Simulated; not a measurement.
# C2S4, a composed functional: a self-consistent calculation at fixed positions

Program: an electronic-structure code (development build), plane waves with its own PAW datasets. The cell is disordered. It was generated, and needn't be a real material.

## Input

Lengths are in Å, energies in eV and positions fractional. Keys for the starting density, mixing and convergence are left out.

```yaml
crystal:
  lattice:
    - [5.475458, -0.313886, -0.724125]
    - [-0.932916, 5.703687, 0.01392]
    - [-0.079349, -0.341626, 4.991053]
  atoms:
    - { symbol: C, position: [0.768316, 0.226217, 0.77128] }
    - { symbol: C, position: [0.250705, 0.259966, 0.946471] }
    - { symbol: S, position: [0.349789, 0.50903, 0.484066] }
    - { symbol: S, position: [0.046927, 0.004549, 0.37037] }
    - { symbol: S, position: [0.411592, 0.830439, 0.029153] }
    - { symbol: S, position: [0.858835, 0.729577, 0.814169] }
kpoints:
  mp_grid: { grid: [4, 3, 4], shift: [0.5, 0.5, 0.0] }
magnetization:
  spin_polarized: false
scf:
  occupations: { method: cold, width: 0.0603 }
  lower_state_search: "off"
hamiltonian:
  pseudopotentials: { kind: paw }
  xc:
    exchange: { pbe: { weight: 1.0, kappa: 0.767, mu: 0.2581 } }
    correlation: pbe
basis:
  ecutwfc: 420
```

## Result

- Free energy: -4122.8708 eV per cell, -687.1451 eV per atom (its zero depends on the PAW datasets)
- Energy extrapolated to zero smearing: -4122.8704 eV per cell
- Valence electrons: 32
- k-points at the start of the run: 24
- Spin: not polarised

Electrons near each atom are the smooth valence density's integral over a sphere (radii in Å: C 1.06, S 1.32). The spheres may overlap, only waves up to 11 Å⁻¹ are summed, and the values aren't ionic charges.

| Atom | Electrons |
|---|---|
| C 1 | 2.81 |
| C 2 | 2.84 |
| S 3 | 4.74 |
| S 4 | 4.73 |
| S 5 | 4.72 |
| S 6 | 4.72 |

Long-wave Fourier components of the smooth valence density, as its integral over the cell times exp(-iG·r), in electrons:

| h k l | d, Å | Re | Im |
|---|---|---|---|
| 0 1 0 | 5.617 | 1.93 | 2.26 |
| 1 0 0 | 5.332 | 1.03 | -3.88 |
| 0 0 1 | 4.929 | 1.96 | 3.66 |
| 1 -1 0 | 4.399 | 5.30 | 2.26 |
| 1 0 -1 | 3.948 | 3.33 | 0.00 |
| 0 1 -1 | 3.896 | 1.70 | 4.02 |
| 0 1 1 | 3.539 | 2.99 | -1.16 |
| 1 1 0 | 3.490 | 2.41 | 0.24 |
| 1 -1 -1 | 3.378 | -4.68 | 0.22 |
| 1 0 1 | 3.361 | -6.60 | 1.03 |
| 1 -1 1 | 3.194 | -1.91 | -2.34 |
| 1 1 -1 | 3.099 | -3.58 | -0.70 |
| 0 2 0 | 2.808 | -2.51 | 0.60 |
| 1 -2 0 | 2.757 | -1.62 | -1.21 |

This state isn't known to be the ground state.
